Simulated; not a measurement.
# ZnI2Cs2Br4, a composed functional: a self-consistent calculation at fixed positions

Program: an electronic-structure code (development build), plane waves with its own PAW datasets. The cell is a known structure type with other elements put in, at an estimated volume. It was generated, and needn't be a real material.

## Input

Lengths are in Å, energies in eV and positions fractional. Keys for the starting density, mixing and convergence are left out.

```yaml
crystal:
  lattice:
    - [-4.195786, 4.195786, 4.490197]
    - [4.195786, -4.195786, 4.490197]
    - [4.195786, 4.195786, -4.490197]
  atoms:
    - { symbol: Zn, position: [0.0, 0.0, 0.0] }
    - { symbol: I, position: [0.34815, 0.34815, 0.0] }
    - { symbol: I, position: [0.65185, 0.65185, 0.0] }
    - { symbol: Cs, position: [0.75, 0.25, 0.5] }
    - { symbol: Cs, position: [0.25, 0.75, 0.5] }
    - { symbol: Br, position: [0.20356, 0.20356, 0.40712] }
    - { symbol: Br, position: [0.20356, 0.79644, 0.0] }
    - { symbol: Br, position: [0.79644, 0.79644, 0.59288] }
    - { symbol: Br, position: [0.79644, 0.20356, 0.0] }
kpoints:
  mp_grid: { grid: [2, 2, 2], shift: [0, 0, 0] }
magnetization:
  spin_polarized: false
scf:
  occupations: { method: fermi_dirac }
hamiltonian:
  pseudopotentials: { kind: paw }
  xc: { exchange: pbesol, correlation: pbesol, exx: { coeff: 0.19 } }
basis:
  ecutwfc: 420
```

## Result

The hybrid ran on the mesh above. Its free energy and density were then corrected to a 3×3×3 mesh, by adding the change that a PBEsol run showed between the two meshes.

- Free energy: -40408.8779 eV per cell, -4489.8753 eV per atom (its zero depends on the PAW datasets)
- Valence electrons: 92
- k-points at the start of the run: 4
- Spin: not polarised

Electrons near each atom are the smooth valence density's integral over a sphere (radii in Å: Zn 1.40, I 1.40, Cs 1.40, Br 1.40). The spheres may overlap, only waves up to 11 Å⁻¹ are summed, and the values aren't ionic charges.

| Atom | Electrons |
|---|---|
| Zn 1 | 11.36 |
| I 2 | 15.02 |
| I 3 | 15.02 |
| Cs 4 | 6.67 |
| Cs 5 | 6.67 |
| Br 6 | 6.12 |
| Br 7 | 6.12 |
| Br 8 | 6.12 |
| Br 9 | 6.12 |

Long-wave Fourier components of the smooth valence density, as its integral over the cell times exp(-iG·r), in electrons:

| h k l | d, Å | Re | Im |
|---|---|---|---|
| 0 1 0 | 6.131 | 0.34 | 0.00 |
| 0 1 -1 | 6.131 | 0.34 | 0.00 |
| 1 0 0 | 6.131 | 0.34 | 0.00 |
| 1 0 -1 | 6.131 | 0.34 | 0.00 |
| 0 0 1 | 5.934 | 28.6 | 0.00 |
| 1 -1 0 | 5.934 | 28.6 | 0.00 |
| 1 1 -1 | 4.490 | 9.81 | 0.00 |
| 1 -1 1 | 4.196 | 29.4 | 0.00 |
| 1 -1 -1 | 4.196 | 29.4 | 0.00 |
| 0 2 -1 | 3.581 | 10.8 | 0.00 |
| 1 1 0 | 3.581 | 10.8 | 0.00 |
| 1 1 -2 | 3.581 | 10.8 | 0.00 |
| 2 0 -1 | 3.581 | 10.8 | 0.00 |
| 1 -2 0 | 3.463 | -7.58 | 0.00 |

This state isn't known to be the ground state.
